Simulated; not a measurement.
# Sb4Cu2Pr2, PBE: a self-consistent calculation at fixed positions

Program: an electronic-structure code (development build), plane waves with its own PAW datasets. The cell is disordered. It was generated, and needn't be a real material.

## Input

Lengths are in Å, energies in eV and positions fractional. Keys for the starting density, mixing and convergence are left out.

```yaml
crystal:
  lattice:
    - [5.429937, 0.378372, -0.629202]
    - [-0.697724, 6.812676, 0.143356]
    - [-0.286684, 0.266436, 5.283849]
  atoms:
    - { symbol: Sb, position: [0.356364, 0.193117, 0.685693] }
    - { symbol: Sb, position: [0.005865, 0.61226, 0.743448] }
    - { symbol: Cu, position: [0.685266, 0.858384, 0.431359] }
    - { symbol: Cu, position: [0.230184, 0.710086, 0.337773] }
    - { symbol: Pr, position: [0.933662, 0.004608, 0.948288] }
    - { symbol: Pr, position: [0.784117, 0.304815, 0.384888] }
    - { symbol: Sb, position: [0.473391, 0.727723, 0.935991] }
    - { symbol: Sb, position: [0.248156, 0.370462, 0.120134] }
kpoints:
  mp_grid: { grid: [4, 3, 4], shift: [0.0, 0.5, 0.0] }
magnetization:
  spin_polarized: false
scf:
  occupations: { method: fermi_dirac }
  lower_state_search: "off"
hamiltonian:
  pseudopotentials: { kind: paw }
  xc: pbe
basis:
  ecutwfc: 420
```

## Result

- Free energy: -53055.8463 eV per cell, -6631.9808 eV per atom (its zero depends on the PAW datasets)
- Energy extrapolated to zero smearing: -53055.3906 eV per cell
- Valence electrons: 124
- k-points at the start of the run: 26
- Spin: not polarised

Electrons near each atom are the smooth valence density's integral over a sphere (radii in Å: Sb 1.40, Cu 1.40, Pr 1.40). The spheres may overlap, only waves up to 11 Å⁻¹ are summed, and the values aren't ionic charges.

| Atom | Electrons |
|---|---|
| Sb 1 | 13.16 |
| Sb 2 | 13.33 |
| Cu 3 | 18.36 |
| Cu 4 | 18.43 |
| Pr 5 | 10.55 |
| Pr 6 | 10.54 |
| Sb 7 | 13.17 |
| Sb 8 | 13.39 |

Long-wave Fourier components of the smooth valence density, as its integral over the cell times exp(-iG·r), in electrons:

| h k l | d, Å | Re | Im |
|---|---|---|---|
| 0 1 0 | 6.828 | -2.40 | 20.5 |
| 1 0 0 | 5.403 | -1.14 | -12.6 |
| 0 0 1 | 5.213 | -8.03 | -5.18 |
| 0 1 1 | 4.294 | 0.71 | -2.82 |
| 1 -1 0 | 4.284 | -4.60 | 21.6 |
| 1 1 0 | 4.191 | -9.81 | 17.2 |
| 1 0 -1 | 4.099 | 4.73 | -16.8 |
| 0 1 -1 | 4.007 | -12.3 | -9.65 |
| 1 -1 -1 | 3.634 | -5.01 | -0.52 |
| 1 0 1 | 3.479 | 0.07 | -10.6 |
| 0 2 0 | 3.414 | -30.9 | 2.52 |
| 1 1 -1 | 3.406 | 6.64 | 10.4 |
| 1 1 1 | 3.143 | 10.9 | -23.4 |
| 1 -1 1 | 3.059 | 32.9 | 13.9 |

This state isn't known to be the ground state.
